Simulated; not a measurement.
# Mn2SrO3, PBE0: a self-consistent calculation at fixed positions

Program: an electronic-structure code (development build), plane waves with its own PAW datasets. The cell is a known structure type with other elements put in, then strained and with its atoms displaced. It was generated, and needn't be a real material.

## Input

Lengths are in Å, energies in eV and positions fractional. Keys for the starting density, mixing and convergence are left out.

```yaml
crystal:
  lattice:
    - [2.835081, 4.854672, 0.032262]
    - [-2.752304, 4.806881, 0.030299]
    - [0.00132, 0.024288, 3.686889]
  atoms:
    - { symbol: Mn, position: [0.329844, 0.332588, 0.493807], spin: 4.5 }
    - { symbol: Mn, position: [0.671311, 0.669528, 0.510147], spin: -4.5 }
    - { symbol: Sr, position: [0.99569, 0.004742, 0.998859] }
    - { symbol: O, position: [0.509342, 0.500329, 0.015525] }
    - { symbol: O, position: [0.508049, 0.003514, 0.993814] }
    - { symbol: O, position: [0.997662, 0.498443, 0.000282] }
kpoints:
  mp_grid: { grid: [4, 4, 5], shift: [0, 0, 0] }
magnetization:
  spin_polarized: true
scf:
  occupations: { method: fermi_dirac, width: 0.0827 }
hamiltonian:
  pseudopotentials: { kind: paw }
  xc: pbe0
basis:
  ecutwfc: 420
```

## Result

- Free energy: -13044.8533 eV per cell, -2174.1422 eV per atom (its zero depends on the PAW datasets)
- Energy extrapolated to zero smearing: -13044.8503 eV per cell
- Valence electrons: 58
- k-points at the start of the run: 42
- Spin: collinear
- Total spin moment of the cell: about 0.0 μB

Electrons near each atom are the smooth valence density's integral over a sphere (radii in Å: Mn 1.40, Sr 1.40, O 0.95). The spheres may overlap, only waves up to 11 Å⁻¹ are summed, and the values aren't ionic charges. The spin moments are the program's own, from other spheres that don't overlap.

| Atom | Electrons | Spin moment, μB |
|---|---|---|
| Mn 1 | 13.61 | 4.41 |
| Mn 2 | 13.63 | -4.39 |
| Sr 3 | 7.96 | 0.00 |
| O 4 | 5.53 | 0.01 |
| O 5 | 5.54 | 0.01 |
| O 6 | 5.54 | 0.00 |

Long-wave Fourier components of the smooth valence density, as its integral over the cell times exp(-iG·r), in electrons:

| h k l | d, Å | Re | Im |
|---|---|---|---|
| 1 0 0 | 4.872 | -10.8 | 0.93 |
| 1 1 0 | 4.830 | -12.1 | 0.05 |
| 0 1 0 | 4.801 | -11.1 | -0.29 |
| 0 0 1 | 3.687 | -1.26 | 0.01 |
| 1 0 1 | 2.950 | 9.01 | 0.82 |
| 1 1 1 | 2.949 | 11.8 | -0.92 |
| 0 1 1 | 2.933 | 9.19 | 0.23 |
| 1 0 -1 | 2.930 | 10.8 | 0.47 |
| 0 1 -1 | 2.916 | 10.9 | -0.87 |
| 1 1 -1 | 2.912 | 10.0 | 0.54 |
| 2 1 0 | 2.811 | 19.6 | -0.36 |
| 1 -1 0 | 2.793 | 19.5 | 0.17 |
| 1 2 0 | 2.769 | 19.4 | 0.36 |
| 2 0 0 | 2.436 | 4.95 | -0.46 |

This state isn't known to be the ground state.
